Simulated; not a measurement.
# Mn2FeSi, PBE: a self-consistent calculation at fixed positions

Program: an electronic-structure code (development build), plane waves with its own PAW datasets. The cell is a known structure type with other elements put in, at an estimated volume. It was generated, and needn't be a real material.

## Input

Lengths are in Å, energies in eV and positions fractional. Keys for the starting density, mixing and convergence are left out.

```yaml
crystal:
  lattice:
    - [0.0, 3.09644599, 3.09644599]
    - [3.09644599, 0.0, 3.09644599]
    - [3.09644599, 3.09644599, 0.0]
  atoms:
    - { symbol: Mn, position: [0.0, 0.0, 0.0], spin: 3.96, spin_axis: [0.0, 0.0, 1.0] }
    - { symbol: Fe, position: [0.25, 0.25, 0.25], spin: 3.52, spin_axis: [0.31595, 0.0, 0.94878] }
    - { symbol: Si, position: [0.5, 0.5, 0.5] }
    - { symbol: Mn, position: [0.75, 0.75, 0.75], spin: 3.96, spin_axis: [0.59953, 0.0, 0.80035] }
kpoints:
  mp_grid: { grid: [5, 5, 5], shift: [0.0, 0.0, 0.0] }
magnetization:
  noncollinear: true
  spin_orbit: false
scf:
  occupations: { method: fermi_dirac }
hamiltonian:
  pseudopotentials: { kind: paw }
  xc: pbe
basis:
  ecutwfc: 420
```

## Result

The moments were held by a constraint that the input above leaves out: spin_locking {"lock_directions": true}.

- Free energy: -12913.3487 eV per cell, -3228.3372 eV per atom (its zero depends on the PAW datasets)
- Energy extrapolated to zero smearing: -12913.2847 eV per cell
- Valence electrons: 50
- k-points at the start of the run: 10
- Spin: spinor wavefunctions
- Total spin moment of the cell: about (2.6, 0.0, 7.5) μB

Electrons near each atom are the smooth valence density's integral over a sphere (radii in Å: Mn 1.40, Fe 1.40, Si 1.40). The spheres may overlap, only waves up to 11 Å⁻¹ are summed, and the values aren't ionic charges. The spin moments are the program's own, under a smooth weight round each atom that overlaps its neighbours', so an atom can show some of a neighbour's spin and they needn't add up to the total.

| Atom | Electrons | Spin moment (x, y, z), μB |
|---|---|---|
| Mn 1 | 14.31 | 0.02, 0.00, 2.74 |
| Fe 2 | 15.49 | 0.67, 0.00, 2.02 |
| Si 3 | 3.20 | -0.02, 0.00, -0.08 |
| Mn 4 | 14.30 | 1.82, 0.00, 2.44 |

Long-wave Fourier components of the smooth valence density, as its integral over the cell times exp(-iG·r), in electrons:

| h k l | d, Å | Re | Im |
|---|---|---|---|
| 0 1 0 | 3.575 | 9.86 | -1.09 |
| 1 0 0 | 3.575 | 9.86 | -1.09 |
| 0 0 1 | 3.575 | 9.86 | -1.09 |
| 1 1 1 | 3.575 | 9.86 | 1.09 |
| 0 1 1 | 3.096 | -10.5 | 0.00 |
| 1 0 1 | 3.096 | -10.5 | 0.00 |
| 1 1 0 | 3.096 | -10.5 | 0.00 |
| 0 1 -1 | 2.189 | 25.6 | 0.00 |
| 1 0 -1 | 2.189 | 25.6 | 0.00 |
| 1 1 2 | 2.189 | 25.6 | 0.00 |
| 1 2 1 | 2.189 | 25.6 | 0.00 |
| 1 -1 0 | 2.189 | 25.6 | 0.00 |
| 2 1 1 | 2.189 | 25.6 | 0.00 |
| 0 1 2 | 1.867 | 7.07 | 0.83 |
